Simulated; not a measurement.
# NiFe, PBE: a self-consistent calculation at fixed positions

Program: an electronic-structure code (development build), plane waves with its own PAW datasets. The cell is a known structure type with other elements put in, at an estimated volume. It was generated, and needn't be a real material.

## Input

Lengths are in Å, energies in eV and positions fractional. Keys for the starting density, mixing and convergence are left out.

```yaml
crystal:
  lattice:
    - [2.5904042, 0.0, 0.0]
    - [0.0, 2.5904042, 0.0]
    - [0.0, 0.0, 3.66338475]
  atoms:
    - { symbol: Ni, position: [0.0, 0.0, 0.0], spin: 1.9, spin_axis: [0.0, 0.0, 1.0] }
    - { symbol: Fe, position: [0.5, 0.5, 0.5], spin: 3.8, spin_axis: [1.0, 0.0, 0.0] }
kpoints:
  mp_grid: { grid: [7, 7, 5], shift: [0.5, 0.5, 0.5] }
magnetization:
  noncollinear: true
  spin_orbit: false
scf:
  occupations: { method: fermi_dirac, width: 0.0861 }
hamiltonian:
  pseudopotentials: { kind: paw }
  xc: pbe
basis:
  ecutwfc: 420
```

## Result

The moments were held by a constraint that the input above leaves out: spin_locking {"lock_directions": true}.

- Free energy: -10320.0896 eV per cell, -5160.0448 eV per atom (its zero depends on the PAW datasets)
- Energy extrapolated to zero smearing: -10320.0534 eV per cell
- Valence electrons: 34
- k-points at the start of the run: 30
- Spin: spinor wavefunctions
- Total spin moment of the cell: about (2.8, 0.0, 0.0) μB

Electrons near each atom are the smooth valence density's integral over a sphere (radii in Å: Ni 1.38, Fe 1.40). The spheres may overlap, only waves up to 11 Å⁻¹ are summed, and the values aren't ionic charges. The spin moments are the program's own, under a smooth weight round each atom that overlaps its neighbours', so an atom can show some of a neighbour's spin and they needn't add up to the total.

| Atom | Electrons | Spin moment (x, y, z), μB |
|---|---|---|
| Ni 1 | 17.79 | 0.04, 0.00, 0.01 |
| Fe 2 | 15.64 | 2.67, 0.00, 0.00 |

Long-wave Fourier components of the smooth valence density, as its integral over the cell times exp(-iG·r), in electrons:

| h k l | d, Å | Re | Im |
|---|---|---|---|
| 0 0 1 | 3.663 | 2.19 | 0.00 |
| 0 1 0 | 2.590 | 2.21 | 0.00 |
| 1 0 0 | 2.590 | 2.21 | 0.00 |
| 0 1 1 | 2.115 | 19.7 | 0.00 |
| 0 1 -1 | 2.115 | 19.7 | 0.00 |
| 1 0 1 | 2.115 | 19.7 | 0.00 |
| 1 0 -1 | 2.115 | 19.7 | 0.00 |
| 1 1 0 | 1.832 | 17.3 | 0.00 |
| 1 -1 0 | 1.832 | 17.3 | 0.00 |
| 0 0 2 | 1.832 | 17.3 | 0.00 |
| 1 1 1 | 1.638 | 1.95 | 0.00 |
| 1 1 -1 | 1.638 | 1.95 | 0.00 |
| 1 -1 1 | 1.638 | 1.95 | 0.00 |
| 1 -1 -1 | 1.638 | 1.95 | 0.00 |
